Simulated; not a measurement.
# O8W2K4, PBE: a self-consistent calculation at fixed positions

Program: an electronic-structure code (development build), plane waves with its own PAW datasets. The cell is strained, with displaced atoms. It was generated, and needn't be a real material.

## Input

Lengths are in Å, energies in eV and positions fractional. Keys for the starting density, mixing and convergence are left out.

```yaml
crystal:
  lattice:
    - [0.043228, 6.081335, 0.030715]
    - [6.202389, -2.996802, -0.108654]
    - [3.427199, -0.010764, -6.9205]
  atoms:
    - { symbol: O, position: [0.322998, 0.655816, 0.629284] }
    - { symbol: O, position: [0.642953, 0.334223, 0.381324] }
    - { symbol: W, position: [0.179898, 0.350743, 0.787033] }
    - { symbol: W, position: [0.801847, 0.64799, 0.217655] }
    - { symbol: O, position: [0.073255, 0.177562, 0.644861] }
    - { symbol: O, position: [0.924269, 0.824246, 0.346523] }
    - { symbol: O, position: [0.406521, 0.281935, 0.917677] }
    - { symbol: O, position: [0.098485, 0.72211, 0.074425] }
    - { symbol: O, position: [0.619333, 0.756602, 0.034523] }
    - { symbol: O, position: [0.862297, 0.266449, 0.932321] }
    - { symbol: K, position: [0.898044, 0.724775, 0.739483] }
    - { symbol: K, position: [0.16489, 0.338119, 0.224484] }
    - { symbol: K, position: [0.511613, 0.029277, 0.751894] }
    - { symbol: K, position: [0.475828, 0.973737, 0.246669] }
kpoints:
  mp_grid: { grid: [4, 3, 3], shift: [0.0, 0.5, 0.5] }
magnetization:
  spin_polarized: false
scf:
  occupations: { method: fermi_dirac }
  lower_state_search: "off"
hamiltonian:
  pseudopotentials: { kind: paw }
  xc: pbe
basis:
  ecutwfc: 420
```

## Result

- Free energy: -31470.0484 eV per cell, -2247.8606 eV per atom (its zero depends on the PAW datasets)
- Energy extrapolated to zero smearing: -31470.0484 eV per cell
- Valence electrons: 112
- k-points at the start of the run: 19
- Spin: not polarised

Electrons near each atom are the smooth valence density's integral over a sphere (radii in Å: O 0.95, W 1.40, K 1.40). The spheres may overlap, only waves up to 11 Å⁻¹ are summed, and the values aren't ionic charges.

| Atom | Electrons |
|---|---|
| O 1 | 5.80 |
| O 2 | 5.74 |
| W 3 | 13.66 |
| W 4 | 13.61 |
| O 5 | 5.66 |
| O 6 | 5.71 |
| O 7 | 5.70 |
| O 8 | 5.66 |
| O 9 | 5.64 |
| O 10 | 5.59 |
| K 11 | 7.86 |
| K 12 | 7.86 |
| K 13 | 7.87 |
| K 14 | 7.84 |

Long-wave Fourier components of the smooth valence density, as its integral over the cell times exp(-iG·r), in electrons:

| h k l | d, Å | Re | Im |
|---|---|---|---|
| 0 0 1 | 6.868 | 12.3 | 1.56 |
| 0 1 1 | 5.795 | 12.9 | 1.30 |
| 0 1 0 | 5.535 | -7.11 | 0.59 |
| 1 0 0 | 5.369 | 6.77 | -0.76 |
| 1 -1 0 | 5.291 | 6.76 | -0.79 |
| 1 0 1 | 4.748 | 15.9 | 2.41 |
| 1 -1 -1 | 4.746 | 16.2 | 2.79 |
| 1 0 -1 | 3.851 | -15.6 | -0.33 |
| 0 1 2 | 3.798 | 18.4 | -0.03 |
| 1 -1 1 | 3.795 | -15.2 | 1.36 |
| 0 1 -1 | 3.583 | -16.9 | -1.71 |
| 1 1 1 | 3.439 | -13.7 | 1.87 |
| 0 0 2 | 3.434 | -26.7 | -0.53 |
| 1 -2 -1 | 3.397 | -7.92 | -1.81 |

This state isn't known to be the ground state.
